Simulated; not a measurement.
# Nb4Zr2, PBE: a self-consistent calculation at fixed positions

Program: an electronic-structure code (development build), plane waves with its own PAW datasets. The cell is a known structure type with other elements put in, then strained and with its atoms displaced. It was generated, and needn't be a real material.

## Input

Lengths are in Å, energies in eV and positions fractional. Keys for the starting density, mixing and convergence are left out.

```yaml
crystal:
  lattice:
    - [-0.227217, 3.722596, 3.713839]
    - [3.888034, -0.054886, 3.541508]
    - [3.893137, 3.555369, -0.05999]
  atoms:
    - { symbol: Nb, position: [0.62404, 0.63357, 0.605236] }
    - { symbol: Nb, position: [0.137162, 0.621805, 0.623793] }
    - { symbol: Nb, position: [0.623394, 0.617085, 0.121799] }
    - { symbol: Nb, position: [0.622502, 0.127847, 0.623185] }
    - { symbol: Zr, position: [0.006969, 0.985716, 0.99417] }
    - { symbol: Zr, position: [0.246405, 0.24249, 0.254447] }
kpoints:
  mp_grid: { grid: [4, 4, 4], shift: [0.5, 0.0, 0.5] }
magnetization:
  spin_polarized: false
scf:
  occupations: { method: fermi_dirac }
  lower_state_search: "off"
hamiltonian:
  pseudopotentials: { kind: paw }
  xc: pbe
basis:
  ecutwfc: 420
```

## Result

- Free energy: -26575.3910 eV per cell, -4429.2318 eV per atom (its zero depends on the PAW datasets)
- Energy extrapolated to zero smearing: -26575.2556 eV per cell
- Valence electrons: 76
- k-points at the start of the run: 32
- Spin: not polarised

Electrons near each atom are the smooth valence density's integral over a sphere (radii in Å: Nb 1.40, Zr 1.40). The spheres may overlap, only waves up to 11 Å⁻¹ are summed, and the values aren't ionic charges.

| Atom | Electrons |
|---|---|
| Nb 1 | 11.94 |
| Nb 2 | 11.79 |
| Nb 3 | 11.91 |
| Nb 4 | 11.91 |
| Zr 5 | 10.15 |
| Zr 6 | 10.17 |

Long-wave Fourier components of the smooth valence density, as its integral over the cell times exp(-iG·r), in electrons:

| h k l | d, Å | Re | Im |
|---|---|---|---|
| 1 0 0 | 4.562 | -5.65 | 3.96 |
| 0 0 1 | 4.302 | -5.91 | 4.34 |
| 0 1 0 | 4.294 | -4.75 | 5.41 |
| 1 1 1 | 4.226 | -5.46 | -3.93 |
| 0 1 1 | 3.994 | 0.25 | 0.86 |
| 1 0 1 | 3.661 | 1.64 | 0.02 |
| 1 1 0 | 3.652 | 0.60 | -0.19 |
| 1 0 -1 | 2.778 | 10.7 | -0.28 |
| 1 -1 0 | 2.778 | 10.8 | -0.33 |
| 1 1 2 | 2.626 | 10.0 | -1.18 |
| 2 1 1 | 2.623 | 10.0 | 1.42 |
| 1 2 1 | 2.619 | 9.76 | 1.78 |
| 0 1 -1 | 2.550 | 9.52 | -0.31 |
| 1 -1 -1 | 2.458 | 12.2 | 10.9 |

This state isn't known to be the ground state.
